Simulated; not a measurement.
# Ru6Fe6Mg, a composed functional: a self-consistent calculation at fixed positions

Program: an electronic-structure code (development build), plane waves with its own PAW datasets. The cell is a known structure type with other elements put in, at an estimated volume. It was generated, and needn't be a real material.

## Input

Lengths are in Å, energies in eV and positions fractional. Keys for the starting density, mixing and convergence are left out.

```yaml
crystal:
  lattice:
    - [4.945156, 0.0, 0.0]
    - [-2.472578, 4.282633, 0.0]
    - [0.0, 0.0, 7.552556]
  atoms:
    - { symbol: Ru, position: [0.3333, 0.6667, 0.0] }
    - { symbol: Ru, position: [0.6666, 0.3333, 0.0] }
    - { symbol: Fe, position: [0.0, 0.5, 0.24961] }
    - { symbol: Fe, position: [0.5, 0.0, 0.24961] }
    - { symbol: Fe, position: [0.5, 0.5, 0.24961] }
    - { symbol: Fe, position: [0.5, 0.0, 0.75039] }
    - { symbol: Fe, position: [0.0, 0.5, 0.75039] }
    - { symbol: Fe, position: [0.5, 0.5, 0.75039] }
    - { symbol: Ru, position: [0.0, 0.0, 0.33851] }
    - { symbol: Ru, position: [0.0, 0.0, 0.66149] }
    - { symbol: Mg, position: [0.0, 0.0, 0.0] }
    - { symbol: Ru, position: [0.3333, 0.6667, 0.5] }
    - { symbol: Ru, position: [0.6666, 0.3333, 0.5] }
kpoints:
  mp_grid: { grid: [4, 4, 3], shift: [0.0, 0.0, 0.5] }
magnetization:
  spin_polarized: false
scf:
  occupations: { method: methfessel_paxton, width: 0.0519 }
  lower_state_search: "off"
hamiltonian:
  pseudopotentials: { kind: paw }
  xc:
    exchange: { pbe: { weight: 1.0, kappa: 1.288, mu: 0.2773 } }
    correlation: lda
basis:
  ecutwfc: 420
```

## Result

- Free energy: -64998.4239 eV per cell, -4999.8788 eV per atom (its zero depends on the PAW datasets)
- Energy extrapolated to zero smearing: -64998.4235 eV per cell
- Valence electrons: 202
- k-points at the start of the run: 14
- Spin: not polarised

Electrons near each atom are the smooth valence density's integral over a sphere (radii in Å: Ru 1.40, Fe 1.40, Mg 1.40). The spheres may overlap, only waves up to 11 Å⁻¹ are summed, and the values aren't ionic charges.

| Atom | Electrons |
|---|---|
| Ru 1 | 15.68 |
| Ru 2 | 15.68 |
| Fe 3 | 16.61 |
| Fe 4 | 16.61 |
| Fe 5 | 16.61 |
| Fe 6 | 16.61 |
| Fe 7 | 16.61 |
| Fe 8 | 16.61 |
| Ru 9 | 15.39 |
| Ru 10 | 15.39 |
| Mg 11 | 9.28 |
| Ru 12 | 15.60 |
| Ru 13 | 15.60 |

Long-wave Fourier components of the smooth valence density, as its integral over the cell times exp(-iG·r), in electrons:

| h k l | d, Å | Re | Im |
|---|---|---|---|
| 0 0 1 | 7.553 | -5.96 | 0.00 |
| 0 1 0 | 4.283 | -18.7 | 0.00 |
| 1 0 0 | 4.283 | -18.7 | -0.01 |
| 1 -1 0 | 4.283 | -18.7 | -0.01 |
| 0 0 2 | 3.776 | -33.5 | 0.00 |
| 0 1 1 | 3.725 | -4.34 | 0.00 |
| 0 1 -1 | 3.725 | -4.34 | 0.00 |
| 1 0 1 | 3.725 | -4.34 | 0.00 |
| 1 0 -1 | 3.725 | -4.34 | 0.00 |
| 1 -1 1 | 3.725 | -4.34 | 0.00 |
| 1 -1 -1 | 3.725 | -4.34 | 0.00 |
| 0 1 2 | 2.832 | 2.61 | 0.00 |
| 0 1 -2 | 2.832 | 2.61 | 0.00 |
| 1 0 2 | 2.832 | 2.60 | -0.01 |

This state isn't known to be the ground state.
